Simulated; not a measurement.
# I2OCl2, BLYP: a self-consistent calculation at fixed positions

Program: an electronic-structure code (development build), plane waves with its own PAW datasets. The cell is a crystal's, with a point defect. It was generated, and needn't be a real material.

## Input

Lengths are in Å, energies in eV and positions fractional. Keys for the starting density, mixing and convergence are left out.

```yaml
crystal:
  lattice:
    - [4.131155, -0.006742, 0.05002]
    - [-0.005843, 3.586528, -0.045402]
    - [0.099425, -0.104128, 8.018225]
  atoms:
    - { symbol: I, position: [0.01009, 0.503836, 0.119618] }
    - { symbol: I, position: [0.509553, 0.016656, 0.88147] }
    - { symbol: O, position: [0.005199, 0.002776, 0.967017] }
    - { symbol: Cl, position: [0.986675, 0.993286, 0.341104] }
    - { symbol: Cl, position: [0.495707, 0.493262, 0.654096] }
kpoints:
  mp_grid: { grid: [4, 5, 3], shift: [0.5, 0.5, 0.5] }
magnetization:
  spin_polarized: false
scf:
  occupations: { method: fermi_dirac }
  lower_state_search: "off"
hamiltonian:
  pseudopotentials: { kind: paw }
  xc: blyp
basis:
  ecutwfc: 420
```

## Result

- Free energy: -17792.7614 eV per cell, -3558.5523 eV per atom (its zero depends on the PAW datasets)
- Energy extrapolated to zero smearing: -17792.7076 eV per cell
- Valence electrons: 54
- k-points at the start of the run: 30
- Spin: not polarised

Electrons near each atom are the smooth valence density's integral over a sphere (radii in Å: I 1.40, O 0.95, Cl 1.28). The spheres may overlap, only waves up to 11 Å⁻¹ are summed, and the values aren't ionic charges.

| Atom | Electrons |
|---|---|
| I 1 | 15.13 |
| I 2 | 15.14 |
| O 3 | 5.70 |
| Cl 4 | 6.23 |
| Cl 5 | 6.23 |

Long-wave Fourier components of the smooth valence density, as its integral over the cell times exp(-iG·r), in electrons:

| h k l | d, Å | Re | Im |
|---|---|---|---|
| 0 0 1 | 8.014 | 21.2 | 1.01 |
| 1 0 0 | 4.130 | 4.76 | 0.07 |
| 0 0 2 | 4.007 | 2.89 | 1.86 |
| 1 0 1 | 3.708 | 4.18 | -22.5 |
| 1 0 -1 | 3.635 | 5.22 | 21.6 |
| 0 1 0 | 3.586 | 4.53 | -1.00 |
| 0 1 -1 | 3.305 | 3.30 | -9.71 |
| 0 1 1 | 3.242 | 5.66 | 8.23 |
| 1 0 2 | 2.912 | 2.04 | -11.8 |
| 1 0 -2 | 2.841 | 4.91 | 11.3 |
| 1 -1 0 | 2.711 | -8.21 | -0.05 |
| 0 1 -2 | 2.707 | 2.75 | -25.6 |
| 1 1 0 | 2.704 | -8.08 | 2.68 |
| 0 0 3 | 2.671 | -2.15 | 2.80 |

This state isn't known to be the ground state.
